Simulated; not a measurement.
# H4Br8Pb4, r2SCAN: a self-consistent calculation at fixed positions

Program: an electronic-structure code (development build), plane waves with its own PAW datasets. The cell is a known structure type with other elements put in, then strained and with its atoms displaced. It was generated, and needn't be a real material.

## Input

Lengths are in Å, energies in eV and positions fractional. Keys for the starting density, mixing and convergence are left out.

```yaml
crystal:
  lattice:
    - [8.022322, 0.226758, 0.168618]
    - [0.12543, 4.57342, -0.04902]
    - [0.228632, -0.120164, 10.611942]
  atoms:
    - { symbol: H, position: [0.291103, 0.268209, 0.383637] }
    - { symbol: H, position: [0.204615, 0.740217, 0.88445] }
    - { symbol: H, position: [0.791477, 0.253808, 0.116813] }
    - { symbol: H, position: [0.706611, 0.764802, 0.614804] }
    - { symbol: Br, position: [0.368161, 0.255542, 0.451587] }
    - { symbol: Br, position: [0.123643, 0.748765, 0.968745] }
    - { symbol: Br, position: [0.882981, 0.255812, 0.039971] }
    - { symbol: Br, position: [0.610083, 0.751411, 0.536038] }
    - { symbol: Pb, position: [0.174508, 0.268302, 0.092538] }
    - { symbol: Pb, position: [0.311295, 0.748199, 0.58212] }
    - { symbol: Pb, position: [0.688156, 0.266241, 0.415978] }
    - { symbol: Pb, position: [0.805201, 0.759694, 0.916522] }
    - { symbol: Br, position: [0.058594, 0.746756, 0.327541] }
    - { symbol: Br, position: [0.443694, 0.247034, 0.819828] }
    - { symbol: Br, position: [0.566044, 0.755875, 0.193667] }
    - { symbol: Br, position: [0.941837, 0.230365, 0.690764] }
kpoints:
  mp_grid: { grid: [3, 4, 2], shift: [0.0, 0.5, 0.5] }
magnetization:
  spin_polarized: false
scf:
  occupations: { method: fermi_dirac }
  lower_state_search: "off"
hamiltonian:
  pseudopotentials: { kind: paw }
  xc: r2scan
basis:
  ecutwfc: 500
```

## Result

- Free energy: -70068.2874 eV per cell, -4379.2680 eV per atom (its zero depends on the PAW datasets)
- Energy extrapolated to zero smearing: -70068.1709 eV per cell
- Valence electrons: 116
- k-points at the start of the run: 12
- Spin: not polarised

Electrons near each atom are the smooth valence density's integral over a sphere (radii in Å: H 0.66, Br 1.40, Pb 1.40). The spheres may overlap, only waves up to 11 Å⁻¹ are summed, and the values aren't ionic charges.

| Atom | Electrons |
|---|---|
| H 1 | 1.29 |
| H 2 | 1.12 |
| H 3 | 1.14 |
| H 4 | 1.00 |
| Br 5 | 6.86 |
| Br 6 | 6.79 |
| Br 7 | 6.87 |
| Br 8 | 6.82 |
| Pb 9 | 12.14 |
| Pb 10 | 12.13 |
| Pb 11 | 12.08 |
| Pb 12 | 12.01 |
| Br 13 | 6.04 |
| Br 14 | 6.03 |
| Br 15 | 6.04 |
| Br 16 | 6.03 |

Long-wave Fourier components of the smooth valence density, as its integral over the cell times exp(-iG·r), in electrons:

| h k l | d, Å | Re | Im |
|---|---|---|---|
| 0 0 1 | 10.603 | -0.69 | -1.50 |
| 1 0 0 | 8.007 | 0.66 | 0.16 |
| 1 0 1 | 6.528 | 23.0 | 0.69 |
| 1 0 -1 | 6.260 | 23.6 | 1.96 |
| 0 0 2 | 5.301 | 24.7 | 1.22 |
| 0 1 0 | 4.567 | -1.33 | 0.08 |
| 1 0 2 | 4.511 | -18.5 | -2.06 |
| 1 0 -2 | 4.335 | 18.9 | 1.67 |
| 0 1 -1 | 4.231 | 9.68 | -2.74 |
| 0 1 1 | 4.159 | -8.94 | 1.36 |
| 1 1 0 | 4.067 | 0.35 | -0.26 |
| 2 0 0 | 4.004 | -15.1 | -2.08 |
| 1 -1 0 | 3.874 | 0.11 | 2.55 |
| 2 0 1 | 3.800 | -18.3 | -0.75 |

This state isn't known to be the ground state.
